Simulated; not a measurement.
# LuN, Hartree-Fock: a self-consistent calculation at fixed positions

Program: an electronic-structure code (development build), plane waves with its own PAW datasets. The cell is a known structure type with other elements put in, at an estimated volume. It was generated, and needn't be a real material.

## Input

Lengths are in Å, energies in eV and positions fractional. Keys for the starting density, mixing and convergence are left out.

```yaml
crystal:
  lattice:
    - [0.0, 2.343247, 2.343247]
    - [2.343247, 0.0, 2.343247]
    - [2.343247, 2.343247, 0.0]
  atoms:
    - { symbol: Lu, position: [0.0, 0.0, 0.0] }
    - { symbol: "N", position: [0.5, 0.5, 0.5] }
kpoints:
  mp_grid: { grid: [4, 4, 4], shift: [0, 0, 0] }
magnetization:
  spin_polarized: false
scf:
  occupations: { method: fermi_dirac }
hamiltonian:
  pseudopotentials: { kind: paw }
  xc: hf
basis:
  ecutwfc: 420
```

## Result

The hybrid ran on the mesh above. Its free energy and density were then corrected to a 7×7×7 mesh, by adding the change that a PBE run showed between the two meshes.

- Free energy: -14989.4747 eV per cell, -7494.7373 eV per atom (its zero depends on the PAW datasets)
- Valence electrons: 30
- k-points at the start of the run: 8
- Spin: not polarised

Electrons near each atom are the smooth valence density's integral over a sphere (radii in Å: Lu 1.40, N 1.02). The spheres may overlap, only waves up to 11 Å⁻¹ are summed, and the values aren't ionic charges.

| Atom | Electrons |
|---|---|
| Lu 1 | 23.08 |
| N 2 | 5.14 |

Long-wave Fourier components of the smooth valence density, as its integral over the cell times exp(-iG·r), in electrons:

| h k l | d, Å | Re | Im |
|---|---|---|---|
| 0 0 1 | 2.706 | 12.8 | 0.00 |
| 0 1 0 | 2.706 | 12.8 | 0.00 |
| 1 0 0 | 2.706 | 12.8 | 0.00 |
| 1 1 1 | 2.706 | 12.8 | 0.00 |
| 0 1 1 | 2.343 | 17.4 | 0.00 |
| 1 0 1 | 2.343 | 17.4 | 0.00 |
| 1 1 0 | 2.343 | 17.4 | 0.00 |
| 1 2 1 | 1.657 | 11.3 | 0.00 |
| 2 1 1 | 1.657 | 11.3 | 0.00 |
| 0 1 -1 | 1.657 | 11.3 | 0.00 |
| 1 0 -1 | 1.657 | 11.3 | 0.00 |
| 1 1 2 | 1.657 | 11.3 | 0.00 |
| 1 -1 0 | 1.657 | 11.3 | 0.00 |
| 0 1 2 | 1.413 | 6.97 | 0.00 |

This state isn't known to be the ground state.
